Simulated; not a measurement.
# Pr2Cs2Cd2Se6, PBE: a self-consistent calculation at fixed positions

Program: an electronic-structure code (development build), plane waves with its own PAW datasets. The cell is strained, with displaced atoms. It was generated, and needn't be a real material.

## Input

Lengths are in Å, energies in eV and positions fractional. Keys for the starting density, mixing and convergence are left out.

```yaml
crystal:
  lattice:
    - [4.253259, -0.002717, 0.004146]
    - [2.13154, -7.702151, 0.013356]
    - [-0.010802, 0.016262, -11.14984]
  atoms:
    - { symbol: Pr, position: [0.019347, 0.99673, 0.0105] }
    - { symbol: Pr, position: [0.992614, 0.001036, 0.508662] }
    - { symbol: Cs, position: [0.76589, 0.511194, 0.756867] }
    - { symbol: Cs, position: [0.22814, 0.482165, 0.251697] }
    - { symbol: Cd, position: [0.455842, 0.089178, 0.744579] }
    - { symbol: Cd, position: [0.53624, 0.933654, 0.241749] }
    - { symbol: Se, position: [0.04841, 0.885748, 0.752916] }
    - { symbol: Se, position: [0.946144, 0.11868, 0.25249] }
    - { symbol: Se, position: [0.36773, 0.241018, 0.944112] }
    - { symbol: Se, position: [0.613031, 0.753634, 0.449219] }
    - { symbol: Se, position: [0.620724, 0.763096, 0.051108] }
    - { symbol: Se, position: [0.383364, 0.237493, 0.556416] }
kpoints:
  mp_grid: { grid: [5, 3, 2], shift: [0.0, 0.0, 0.5] }
magnetization:
  spin_polarized: false
scf:
  occupations: { method: fermi_dirac }
  lower_state_search: "off"
hamiltonian:
  pseudopotentials: { kind: paw }
  xc: pbe
basis:
  ecutwfc: 420
```

## Result

- Free energy: -74548.1919 eV per cell, -6212.3493 eV per atom (its zero depends on the PAW datasets)
- Energy extrapolated to zero smearing: -74547.6756 eV per cell
- Valence electrons: 180
- k-points at the start of the run: 15
- Spin: not polarised

Electrons near each atom are the smooth valence density's integral over a sphere (radii in Å: Pr 1.40, Cs 1.40, Cd 1.40, Se 1.40). The spheres may overlap, only waves up to 11 Å⁻¹ are summed, and the values aren't ionic charges.

| Atom | Electrons |
|---|---|
| Pr 1 | 10.47 |
| Pr 2 | 10.44 |
| Cs 3 | 6.70 |
| Cs 4 | 6.70 |
| Cd 5 | 19.02 |
| Cd 6 | 18.95 |
| Se 7 | 15.14 |
| Se 8 | 15.20 |
| Se 9 | 15.11 |
| Se 10 | 15.04 |
| Se 11 | 15.15 |
| Se 12 | 15.20 |

Long-wave Fourier components of the smooth valence density, as its integral over the cell times exp(-iG·r), in electrons:

| h k l | d, Å | Re | Im |
|---|---|---|---|
| 0 0 1 | 11.150 | 0.64 | 0.85 |
| 0 1 0 | 7.701 | 66.2 | -2.77 |
| 0 1 -1 | 6.345 | -14.8 | 2.05 |
| 0 1 1 | 6.328 | 16.1 | 0.34 |
| 0 0 2 | 5.575 | -11.7 | -3.83 |
| 0 1 -2 | 4.522 | -18.6 | 8.97 |
| 0 1 2 | 4.510 | -18.6 | -1.36 |
| 1 1 0 | 4.101 | -31.0 | -0.22 |
| 1 0 0 | 4.098 | -26.7 | -1.81 |
| 1 1 -1 | 3.852 | 18.1 | -0.80 |
| 0 2 0 | 3.850 | -6.28 | -2.69 |
| 1 0 -1 | 3.848 | -17.2 | -1.05 |
| 1 1 1 | 3.846 | -21.7 | -1.53 |
| 1 0 1 | 3.845 | 19.0 | -1.47 |

This state isn't known to be the ground state.
